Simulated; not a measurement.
# Pd4Tm3O4, a composed functional: a self-consistent calculation at fixed positions

Program: an electronic-structure code (development build), plane waves with its own PAW datasets. The cell is a known structure type with other elements put in, then strained and with its atoms displaced. It was generated, and needn't be a real material.

## Input

Lengths are in Å, energies in eV and positions fractional. Keys for the starting density, mixing and convergence are left out.

```yaml
crystal:
  lattice:
    - [0.002825, -0.006914, 3.922932]
    - [6.553071, -3.27923, 1.97192]
    - [6.540131, 3.258876, -1.962485]
  atoms:
    - { symbol: Pd, position: [0.721349, 0.980762, 0.376599] }
    - { symbol: Pd, position: [0.276296, 0.053845, 0.602436] }
    - { symbol: Pd, position: [0.240145, 0.441553, 0.901906] }
    - { symbol: Pd, position: [0.722989, 0.622456, 0.05102] }
    - { symbol: Tm, position: [0.479693, 0.385274, 0.397738] }
    - { symbol: Tm, position: [0.482877, 0.614565, 0.615409] }
    - { symbol: Tm, position: [0.102951, 0.017313, 0.019878] }
    - { symbol: O, position: [0.305446, 0.310124, 0.717189] }
    - { symbol: O, position: [0.831684, 0.685251, 0.324652] }
    - { symbol: O, position: [0.039646, 0.208749, 0.251302] }
    - { symbol: O, position: [0.048288, 0.736953, 0.79458] }
kpoints:
  mp_grid: { grid: [5, 3, 3], shift: [0.5, 0.0, 0.5] }
magnetization:
  spin_polarized: false
scf:
  occupations: { method: cold, width: 0.0122 }
  lower_state_search: "off"
hamiltonian:
  pseudopotentials: { kind: paw }
  xc: { exchange: { b88: 0.62, rpw86: 0.38 }, correlation: lyp }
basis:
  ecutwfc: 420
```

## Result

- Free energy: -69117.5413 eV per cell, -6283.4128 eV per atom (its zero depends on the PAW datasets)
- Energy extrapolated to zero smearing: -69117.5414 eV per cell
- Valence electrons: 165
- k-points at the start of the run: 23
- Spin: not polarised

Electrons near each atom are the smooth valence density's integral over a sphere (radii in Å: Pd 1.40, Tm 1.40, O 0.95). The spheres may overlap, only waves up to 11 Å⁻¹ are summed, and the values aren't ionic charges.

| Atom | Electrons |
|---|---|
| Pd 1 | 17.30 |
| Pd 2 | 17.34 |
| Pd 3 | 17.92 |
| Pd 4 | 17.24 |
| Tm 5 | 21.00 |
| Tm 6 | 21.12 |
| Tm 7 | 20.79 |
| O 8 | 5.59 |
| O 9 | 5.54 |
| O 10 | 5.52 |
| O 11 | 5.64 |

Long-wave Fourier components of the smooth valence density, as its integral over the cell times exp(-iG·r), in electrons:

| h k l | d, Å | Re | Im |
|---|---|---|---|
| 0 1 1 | 6.547 | -8.53 | -4.97 |
| 0 1 0 | 5.852 | -9.11 | -0.12 |
| 0 0 1 | 5.837 | -9.59 | 1.60 |
| 1 1 0 | 3.759 | 7.44 | -3.07 |
| 1 0 -1 | 3.756 | 6.92 | -0.38 |
| 0 2 1 | 3.634 | 16.2 | -4.92 |
| 0 1 2 | 3.624 | 23.4 | -6.58 |
| 1 1 -1 | 3.368 | -13.2 | -15.1 |
| 1 0 0 | 3.358 | -15.8 | -17.0 |
| 0 2 2 | 3.273 | -18.6 | -4.74 |
| 0 1 -1 | 3.266 | 6.53 | 15.8 |
| 1 2 0 | 2.998 | 9.43 | -18.2 |
| 1 0 -2 | 2.992 | 7.22 | -7.62 |
| 1 -1 -1 | 2.988 | 6.00 | -2.43 |

This state isn't known to be the ground state.
